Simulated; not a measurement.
# YbAs, r2SCAN: a self-consistent calculation at fixed positions

Program: an electronic-structure code (development build), plane waves with its own PAW datasets. The cell is a known structure type with other elements put in, at an estimated volume. It was generated, and needn't be a real material.

## Input

Lengths are in Å, energies in eV and positions fractional. Keys for the starting density, mixing and convergence are left out.

```yaml
crystal:
  lattice:
    - [0.0, 2.781899, 2.781899]
    - [2.781899, 0.0, 2.781899]
    - [2.781899, 2.781899, 0.0]
  atoms:
    - { symbol: Yb, position: [0.0, 0.0, 0.0] }
    - { symbol: As, position: [0.5, 0.5, 0.5] }
kpoints:
  mp_grid: { grid: [6, 6, 6], shift: [0.0, 0.0, 0.0] }
magnetization:
  spin_polarized: false
scf:
  occupations: { method: tetrahedron }
  lower_state_search: standard
hamiltonian:
  pseudopotentials: { kind: paw }
  xc: r2scan
basis:
  ecutwfc: 500
```

## Result

- Free energy: -18673.0861 eV per cell, -9336.5430 eV per atom (its zero depends on the PAW datasets)
- Valence electrons: 39
- k-points at the start of the run: 16
- Spin: not polarised

Electrons near each atom are the smooth valence density's integral over a sphere (radii in Å: Yb 1.40, As 1.40). The spheres may overlap, only waves up to 11 Å⁻¹ are summed, and the values aren't ionic charges.

| Atom | Electrons |
|---|---|
| Yb 1 | 22.14 |
| As 2 | 14.37 |

Long-wave Fourier components of the smooth valence density, as its integral over the cell times exp(-iG·r), in electrons:

| h k l | d, Å | Re | Im |
|---|---|---|---|
| 0 0 1 | 3.212 | 6.45 | 0.00 |
| 0 1 0 | 3.212 | 6.45 | 0.00 |
| 1 0 0 | 3.212 | 6.45 | 0.00 |
| 1 1 1 | 3.212 | 6.45 | 0.00 |
| 0 1 1 | 2.782 | 25.3 | 0.00 |
| 1 0 1 | 2.782 | 25.3 | 0.00 |
| 1 1 0 | 2.782 | 25.3 | 0.00 |
| 1 2 1 | 1.967 | 18.6 | 0.00 |
| 2 1 1 | 1.967 | 18.6 | 0.00 |
| 0 1 -1 | 1.967 | 18.6 | 0.00 |
| 1 0 -1 | 1.967 | 18.6 | 0.00 |
| 1 1 2 | 1.967 | 18.6 | 0.00 |
| 1 -1 0 | 1.967 | 18.6 | 0.00 |
| 1 1 -1 | 1.677 | 3.73 | 0.00 |

This state isn't known to be the ground state.
